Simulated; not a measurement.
# Si2Zn2La2, r2SCAN: a self-consistent calculation at fixed positions

Program: an electronic-structure code (development build), plane waves with its own PAW datasets. The cell is a known structure type with other elements put in, at an estimated volume. It was generated, and needn't be a real material.

## Input

Lengths are in Å, energies in eV and positions fractional. Keys for the starting density, mixing and convergence are left out.

```yaml
crystal:
  lattice:
    - [2.219689, 3.844615, 0.0]
    - [-2.219689, 3.844615, 0.0]
    - [0.0, 0.0, 7.690203]
  atoms:
    - { symbol: Si, position: [0.3333, 0.3334, 0.4582] }
    - { symbol: Si, position: [0.6666, 0.6667, 0.9582] }
    - { symbol: Zn, position: [0.3333, 0.3334, 0.0014] }
    - { symbol: Zn, position: [0.6666, 0.6667, 0.5014] }
    - { symbol: La, position: [0.0, 0.0, 0.25] }
    - { symbol: La, position: [0.0, 0.0, 0.75] }
kpoints:
  mp_grid: { grid: [5, 5, 3], shift: [0.0, 0.0, 0.0] }
magnetization:
  spin_polarized: false
scf:
  occupations: { method: fermi_dirac, width: 0.1108 }
  lower_state_search: "off"
hamiltonian:
  pseudopotentials: { kind: paw }
  xc: r2scan
basis:
  ecutwfc: 500
```

## Result

- Free energy: -20462.2801 eV per cell, -3410.3800 eV per atom (its zero depends on the PAW datasets)
- Energy extrapolated to zero smearing: -20462.1839 eV per cell
- Valence electrons: 54
- k-points at the start of the run: 24
- Spin: not polarised

Electrons near each atom are the smooth valence density's integral over a sphere (radii in Å: Si 1.40, Zn 1.40, La 1.40). The spheres may overlap, only waves up to 11 Å⁻¹ are summed, and the values aren't ionic charges.

| Atom | Electrons |
|---|---|
| Si 1 | 3.32 |
| Si 2 | 3.32 |
| Zn 3 | 11.39 |
| Zn 4 | 11.39 |
| La 5 | 8.29 |
| La 6 | 8.29 |

Long-wave Fourier components of the smooth valence density, as its integral over the cell times exp(-iG·r), in electrons:

| h k l | d, Å | Re | Im |
|---|---|---|---|
| 0 0 2 | 3.845 | 10.8 | 1.61 |
| 1 1 0 | 3.845 | -0.10 | 0.00 |
| 0 1 0 | 3.845 | -0.10 | 0.00 |
| 1 0 0 | 3.845 | -0.10 | 0.00 |
| 1 1 1 | 3.439 | 0.85 | 13.1 |
| 1 1 -1 | 3.439 | -0.85 | 13.1 |
| 0 1 1 | 3.439 | -0.85 | -13.1 |
| 0 1 -1 | 3.439 | 0.84 | -13.1 |
| 1 0 1 | 3.439 | -0.84 | -13.1 |
| 1 0 -1 | 3.439 | 0.85 | -13.1 |
| 1 1 2 | 2.719 | -15.1 | -0.26 |
| 1 1 -2 | 2.719 | -15.1 | 0.26 |
| 0 1 2 | 2.719 | -15.1 | -0.25 |
| 0 1 -2 | 2.719 | -15.1 | 0.26 |

This state isn't known to be the ground state.
